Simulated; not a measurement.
# Hg2O8C2Li2, a composed functional: a self-consistent calculation at fixed positions

Program: an electronic-structure code (development build), plane waves with its own PAW datasets. The cell is a crystal's, with a point defect. It was generated, and needn't be a real material.

## Input

Lengths are in Å, energies in eV and positions fractional. Keys for the starting density, mixing and convergence are left out.

```yaml
crystal:
  lattice:
    - [4.397453, 0.054121, 0.015549]
    - [0.054121, 4.468164, -0.05882]
    - [0.027248, -0.103072, 7.799895]
  atoms:
    - { symbol: Hg, position: [0.499279, 0.990793, 0.164128] }
    - { symbol: Hg, position: [0.971221, 0.46876, 0.84368] }
    - { symbol: O, position: [0.976089, 0.488444, 0.262349] }
    - { symbol: C, position: [0.491466, 0.980661, 0.737111] }
    - { symbol: O, position: [0.14523, 0.285303, 0.147939] }
    - { symbol: C, position: [0.29504, 0.808411, 0.852901] }
    - { symbol: O, position: [0.833628, 0.678556, 0.142633] }
    - { symbol: O, position: [0.67284, 0.179725, 0.869734] }
    - { symbol: O, position: [0.198021, 0.703063, 0.374097] }
    - { symbol: O, position: [0.700305, 0.794474, 0.624359] }
    - { symbol: O, position: [0.813143, 0.302505, 0.385255] }
    - { symbol: O, position: [0.316157, 0.195733, 0.646552] }
    - { symbol: Li, position: [0.482518, 0.51034, 0.505737] }
    - { symbol: Li, position: [0.003381, 0.013141, 0.504107] }
kpoints:
  mp_grid: { grid: [4, 4, 3], shift: [0.5, 0.5, 0.5] }
magnetization:
  spin_polarized: false
scf:
  occupations: { method: fermi_dirac, width: 0.0714 }
  lower_state_search: "off"
hamiltonian:
  pseudopotentials: { kind: paw }
  xc:
    exchange: { pbe: { weight: 1.0, kappa: 1.08, mu: 0.224 } }
    correlation: lda
basis:
  ecutwfc: 420
```

## Result

- Free energy: -33365.3787 eV per cell, -2383.2413 eV per atom (its zero depends on the PAW datasets)
- Energy extrapolated to zero smearing: -33365.3478 eV per cell
- Valence electrons: 102
- k-points at the start of the run: 24
- Spin: not polarised

Electrons near each atom are the smooth valence density's integral over a sphere (radii in Å: Hg 1.40, O 0.95, C 1.06, Li 1.40). The spheres may overlap, only waves up to 11 Å⁻¹ are summed, and the values aren't ionic charges.

| Atom | Electrons |
|---|---|
| Hg 1 | 18.67 |
| Hg 2 | 18.90 |
| O 3 | 5.85 |
| C 4 | 4.69 |
| O 5 | 5.72 |
| C 6 | 3.70 |
| O 7 | 5.76 |
| O 8 | 5.79 |
| O 9 | 5.57 |
| O 10 | 5.76 |
| O 11 | 5.66 |
| O 12 | 5.82 |
| Li 13 | 4.12 |
| Li 14 | 4.12 |

Long-wave Fourier components of the smooth valence density, as its integral over the cell times exp(-iG·r), in electrons:

| h k l | d, Å | Re | Im |
|---|---|---|---|
| 0 0 1 | 7.798 | 10.7 | -3.44 |
| 0 1 0 | 4.466 | -1.78 | -4.25 |
| 1 0 0 | 4.396 | 4.15 | 5.10 |
| 0 1 -1 | 3.921 | -3.97 | 5.17 |
| 0 0 2 | 3.899 | -19.7 | -1.24 |
| 1 0 1 | 3.842 | -1.04 | 8.40 |
| 0 1 1 | 3.832 | 3.98 | -11.4 |
| 1 0 -1 | 3.817 | 3.77 | -3.09 |
| 1 1 0 | 3.172 | -33.3 | -6.37 |
| 1 -1 0 | 3.095 | -31.2 | 0.08 |
| 0 1 -2 | 2.976 | -4.40 | 24.1 |
| 1 1 -1 | 2.952 | -16.9 | -2.84 |
| 1 0 2 | 2.928 | -4.07 | 22.3 |
| 1 1 1 | 2.925 | -17.6 | -0.36 |

This state isn't known to be the ground state.
